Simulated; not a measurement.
# S4In2Tl2, PBE: a self-consistent calculation at fixed positions

Program: an electronic-structure code (development build), plane waves with its own PAW datasets. The cell is a crystal's, with a point defect. It was generated, and needn't be a real material.

## Input

Lengths are in Å, energies in eV and positions fractional. Keys for the starting density, mixing and convergence are left out.

```yaml
crystal:
  lattice:
    - [0.089458, 6.015798, 0.071309]
    - [6.041331, 0.089458, 0.068659]
    - [2.999972, 2.984681, -5.840576]
  atoms:
    - { symbol: S, position: [0.518053, 0.52509, 0.989318] }
    - { symbol: In, position: [0.252911, 0.778697, 0.490041] }
    - { symbol: Tl, position: [0.02509, 0.004028, 0.998292] }
    - { symbol: Tl, position: [0.734132, 0.249426, 0.508472] }
    - { symbol: S, position: [0.409405, 0.386565, 0.740822] }
    - { symbol: In, position: [0.617208, 0.108877, 0.240542] }
    - { symbol: S, position: [0.876297, 0.850128, 0.77165] }
    - { symbol: S, position: [0.157657, 0.583241, 0.27501] }
kpoints:
  mp_grid: { grid: [4, 4, 3], shift: [0.5, 0.5, 0.5] }
magnetization:
  spin_polarized: false
scf:
  occupations: { method: fermi_dirac }
  lower_state_search: "off"
hamiltonian:
  pseudopotentials: { kind: paw }
  xc: pbe
basis:
  ecutwfc: 420
```

## Result

- Free energy: -37690.2875 eV per cell, -4711.2859 eV per atom (its zero depends on the PAW datasets)
- Energy extrapolated to zero smearing: -37690.2067 eV per cell
- Valence electrons: 76
- k-points at the start of the run: 24
- Spin: not polarised

Electrons near each atom are the smooth valence density's integral over a sphere (radii in Å: S 1.32, In 1.40, Tl 1.40). The spheres may overlap, only waves up to 11 Å⁻¹ are summed, and the values aren't ionic charges.

| Atom | Electrons |
|---|---|
| S 1 | 5.15 |
| In 2 | 11.57 |
| Tl 3 | 11.35 |
| Tl 4 | 11.41 |
| S 5 | 5.32 |
| In 6 | 11.68 |
| S 7 | 5.28 |
| S 8 | 5.24 |

Long-wave Fourier components of the smooth valence density, as the integral over the cell of the density times exp(-iG·r), in electrons:

| h k l | d, Å | Re | Im |
|---|---|---|---|
| 0 0 1 | 5.908 | -5.88 | -5.85 |
| 0 1 0 | 5.425 | 11.2 | -3.21 |
| 1 0 0 | 5.409 | -1.52 | 2.63 |
| 0 1 1 | 5.330 | 1.59 | -5.05 |
| 1 0 1 | 5.310 | 8.07 | 5.28 |
| 1 1 1 | 4.324 | -0.22 | 0.92 |
| 1 -1 0 | 4.200 | -10.7 | -2.34 |
| 1 1 0 | 3.544 | 26.5 | 15.1 |
| 1 1 2 | 3.437 | 27.5 | -19.8 |
| 1 -1 -1 | 3.424 | 24.3 | -17.0 |
| 1 -1 1 | 3.422 | 30.0 | 18.9 |
| 0 1 -1 | 3.333 | 7.49 | 4.36 |
| 1 0 -1 | 3.330 | 3.74 | -2.98 |
| 0 1 2 | 3.266 | -0.86 | 3.04 |

This state isn't known to be the ground state.
